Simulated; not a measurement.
# CoZrGe3, PBE: a self-consistent calculation at fixed positions

Program: an electronic-structure code (development build), plane waves with its own PAW datasets. The cell is a known structure type with other elements put in, then strained and with its atoms displaced. It was generated, and needn't be a real material.

## Input

Lengths are in Å, energies in eV and positions fractional. Keys for the starting density, mixing and convergence are left out.

```yaml
crystal:
  lattice:
    - [-0.017136, 4.193263, -0.007422]
    - [4.187331, -0.017136, -0.008055]
    - [2.094263, 2.096509, -4.782779]
  atoms:
    - { symbol: Co, position: [0.019439, 0.010311, 0.003363] }
    - { symbol: Zr, position: [0.346852, 0.317912, 0.330486] }
    - { symbol: Ge, position: [0.755192, 0.78443, 0.441365] }
    - { symbol: Ge, position: [0.599846, 0.090493, 0.819034] }
    - { symbol: Ge, position: [0.113832, 0.596976, 0.817325] }
kpoints:
  mp_grid: { grid: [5, 5, 4], shift: [0.5, 0.5, 0.0] }
magnetization:
  spin_polarized: false
scf:
  occupations: { method: fermi_dirac }
  lower_state_search: "off"
hamiltonian:
  pseudopotentials: { kind: paw }
  xc: pbe
basis:
  ecutwfc: 420
```

## Result

- Free energy: -22195.8538 eV per cell, -4439.1708 eV per atom (its zero depends on the PAW datasets)
- Energy extrapolated to zero smearing: -22195.8127 eV per cell
- Valence electrons: 71
- k-points at the start of the run: 51
- Spin: not polarised

Electrons near each atom are the smooth valence density's integral over a sphere (radii in Å: Co 1.39, Zr 1.40, Ge 1.40). The spheres may overlap, only waves up to 11 Å⁻¹ are summed, and the values aren't ionic charges.

| Atom | Electrons |
|---|---|
| Co 1 | 17.50 |
| Zr 2 | 9.86 |
| Ge 3 | 13.38 |
| Ge 4 | 13.20 |
| Ge 5 | 13.23 |

Long-wave Fourier components of the smooth valence density, as its integral over the cell times exp(-iG·r), in electrons:

| h k l | d, Å | Re | Im |
|---|---|---|---|
| 0 0 1 | 4.775 | 9.54 | 9.28 |
| 1 0 1 | 3.844 | 14.7 | -6.38 |
| 0 1 1 | 3.840 | 11.1 | -5.76 |
| 1 0 0 | 3.834 | 9.49 | 2.33 |
| 0 1 0 | 3.829 | 13.6 | 3.32 |
| 1 -1 0 | 2.975 | 8.61 | 1.54 |
| 1 1 1 | 2.951 | 8.57 | 0.96 |
| 1 0 2 | 2.540 | 10.9 | 4.53 |
| 0 1 2 | 2.539 | 11.6 | 6.94 |
| 1 0 -1 | 2.531 | 11.8 | -9.45 |
| 0 1 -1 | 2.529 | 11.7 | -7.44 |
| 1 -1 -1 | 2.525 | -4.45 | 21.9 |
| 1 -1 1 | 2.525 | -7.42 | -24.1 |
| 1 1 2 | 2.516 | -7.63 | -25.5 |

This state isn't known to be the ground state.
